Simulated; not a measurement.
# Tb4Os8, PBE +U: a self-consistent calculation at fixed positions

Program: an electronic-structure code (development build), plane waves with its own PAW datasets. The cell is a known structure type with other elements put in, at an estimated volume. It was generated, and needn't be a real material.

## Input

Lengths are in Å, energies in eV and positions fractional. Keys for the starting density, mixing and convergence are left out.

```yaml
crystal:
  lattice:
    - [0.0, 7.75397515, 7.75397515]
    - [3.87698757, 0.0, 3.87698757]
    - [3.87698757, 3.87698757, 0.0]
  atoms:
    - { symbol: Tb, position: [0.0, 0.0, 0.0] }
    - { symbol: Tb, position: [0.5, 0.0, 0.0] }
    - { symbol: Tb, position: [0.125, 0.25, 0.25] }
    - { symbol: Tb, position: [0.625, 0.25, 0.25] }
    - { symbol: Os, position: [0.3125, 0.625, 0.625] }
    - { symbol: Os, position: [0.8125, 0.625, 0.625] }
    - { symbol: Os, position: [0.0625, 0.625, 0.625] }
    - { symbol: Os, position: [0.5625, 0.625, 0.625] }
    - { symbol: Os, position: [0.3125, 0.625, 0.125] }
    - { symbol: Os, position: [0.8125, 0.625, 0.125] }
    - { symbol: Os, position: [0.3125, 0.125, 0.625] }
    - { symbol: Os, position: [0.8125, 0.125, 0.625] }
kpoints:
  mp_grid: { grid: [2, 4, 4], shift: [0.0, 0.0, 0.0] }
magnetization:
  spin_polarized: true
scf:
  occupations: { method: cold, width: 0.0973 }
hamiltonian:
  pseudopotentials: { kind: paw }
  xc: pbe
  hubbard:
    projectors: atomic
    sites:
      - { species: Os, l: d, u_eff: 1.29 }
      - { species: Tb, l: f, u_eff: 6.05 }
basis:
  ecutwfc: 420
```

## Result

- Free energy: -130843.2200 eV per cell, -10903.6017 eV per atom (its zero depends on the PAW datasets)
- Energy extrapolated to zero smearing: -130843.2244 eV per cell
- Valence electrons: 204
- k-points at the start of the run: 20 (the crystal's symmetry wasn't imposed)
- Spin: collinear

Electrons near each atom are the smooth valence density's integral over a sphere (radii in Å: Tb 1.40, Os 1.40). The spheres may overlap, only waves up to 11 Å⁻¹ are summed, and the values aren't ionic charges. The spin moments are the program's own, from other spheres that don't overlap.

| Atom | Electrons | Spin moment, μB |
|---|---|---|
| Tb 1 | 16.74 | 6.11 |
| Tb 2 | 16.74 | 6.11 |
| Tb 3 | 16.74 | 6.11 |
| Tb 4 | 16.74 | 6.11 |
| Os 5 | 14.81 | -0.44 |
| Os 6 | 14.81 | -0.44 |
| Os 7 | 14.81 | -0.44 |
| Os 8 | 14.81 | -0.44 |
| Os 9 | 14.81 | -0.44 |
| Os 10 | 14.81 | -0.44 |
| Os 11 | 14.81 | -0.44 |
| Os 12 | 14.81 | -0.44 |

Long-wave Fourier components of the smooth valence density, as the integral over the cell of the density times exp(-iG·r), in electrons:

| h k l | d, Å | Re | Im |
|---|---|---|---|
| 2 0 0 | 4.477 | -5.32 | 5.32 |
| 2 1 1 | 4.477 | -5.32 | -5.32 |
| 0 0 1 | 4.477 | -5.32 | 5.32 |
| 0 1 0 | 4.477 | -5.32 | 5.32 |
| 4 1 1 | 2.741 | 42.2 | 0.00 |
| 2 0 -1 | 2.741 | 42.2 | 0.00 |
| 2 -1 0 | 2.741 | 42.2 | 0.00 |
| 0 1 -1 | 2.741 | 42.2 | 0.00 |
| 2 1 2 | 2.741 | 42.2 | 0.00 |
| 2 2 1 | 2.741 | 42.2 | 0.00 |
| 4 0 1 | 2.338 | 37.0 | 37.0 |
| 4 1 0 | 2.338 | 37.0 | 37.0 |
| 4 1 2 | 2.338 | 37.0 | -37.0 |
| 4 2 1 | 2.338 | 37.0 | -37.0 |

This state isn't known to be the ground state. An open f shell has many self-consistent states, and a run often ends in a higher one.
